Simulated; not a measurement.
# Na6Zr2P4, r2SCAN: a self-consistent calculation at fixed positions

Program: an electronic-structure code (development build), plane waves with its own PAW datasets. The cell is a known structure type with other elements put in, at an estimated volume. It was generated, and needn't be a real material.

## Input

Lengths are in Å, energies in eV and positions fractional. Keys for the starting density, mixing and convergence are left out.

```yaml
crystal:
  lattice:
    - [0.0, 0.0, 6.223127]
    - [6.935863, 0.0, 0.0]
    - [3.467932, 6.755631, -3.111564]
  atoms:
    - { symbol: Na, position: [0.25, 0.5, 0.0] }
    - { symbol: Na, position: [0.75, 0.5, 0.0] }
    - { symbol: Zr, position: [0.25, 0.0, 0.0] }
    - { symbol: Zr, position: [0.75, 0.0, 0.0] }
    - { symbol: P, position: [0.10055, 0.09575, 0.2011] }
    - { symbol: P, position: [0.89945, 0.90425, 0.7989] }
    - { symbol: P, position: [0.39945, 0.29685, 0.7989] }
    - { symbol: P, position: [0.60055, 0.70315, 0.2011] }
    - { symbol: Na, position: [0.30794, 0.00409, 0.61588] }
    - { symbol: Na, position: [0.69206, 0.99591, 0.38412] }
    - { symbol: Na, position: [0.19206, 0.61997, 0.38412] }
    - { symbol: Na, position: [0.80794, 0.38003, 0.61588] }
kpoints:
  mp_grid: { grid: [3, 3, 3], shift: [0.0, 0.0, 0.5] }
magnetization:
  spin_polarized: false
scf:
  occupations: { method: fermi_dirac }
  lower_state_search: "off"
hamiltonian:
  pseudopotentials: { kind: paw }
  xc: r2scan
basis:
  ecutwfc: 500
```

## Result

- Free energy: -20366.1724 eV per cell, -1697.1810 eV per atom (its zero depends on the PAW datasets)
- Energy extrapolated to zero smearing: -20366.0924 eV per cell
- Valence electrons: 98
- k-points at the start of the run: 8
- Spin: not polarised

Electrons near each atom are the smooth valence density's integral over a sphere (radii in Å: Na 1.40, Zr 1.40, P 1.39). The spheres may overlap, only waves up to 11 Å⁻¹ are summed, and the values aren't ionic charges.

| Atom | Electrons |
|---|---|
| Na 1 | 8.29 |
| Na 2 | 8.29 |
| Zr 3 | 10.34 |
| Zr 4 | 10.34 |
| P 5 | 4.67 |
| P 6 | 4.67 |
| P 7 | 4.67 |
| P 8 | 4.67 |
| Na 9 | 8.25 |
| Na 10 | 8.25 |
| Na 11 | 8.25 |
| Na 12 | 8.25 |

Long-wave Fourier components of the smooth valence density, as its integral over the cell times exp(-iG·r), in electrons:

| h k l | d, Å | Re | Im |
|---|---|---|---|
| 0 0 1 | 6.756 | 17.5 | 0.00 |
| 0 1 0 | 6.170 | 12.4 | 0.00 |
| 0 1 1 | 6.170 | 12.4 | 0.00 |
| 1 1 1 | 3.820 | 7.52 | 0.00 |
| 1 1 -1 | 3.820 | -7.52 | 0.00 |
| 1 -1 0 | 3.820 | -7.52 | 0.00 |
| 1 -1 -2 | 3.820 | 7.52 | 0.00 |
| 0 1 2 | 3.777 | -10.5 | 0.00 |
| 0 1 -1 | 3.777 | -10.5 | 0.00 |
| 0 2 1 | 3.468 | 0.17 | 0.00 |
| 0 0 2 | 3.378 | 22.9 | 0.00 |
| 2 0 -1 | 3.112 | 9.10 | 0.00 |
| 0 2 0 | 3.085 | 38.1 | 0.00 |
| 0 2 2 | 3.085 | 38.1 | 0.00 |

This state isn't known to be the ground state.
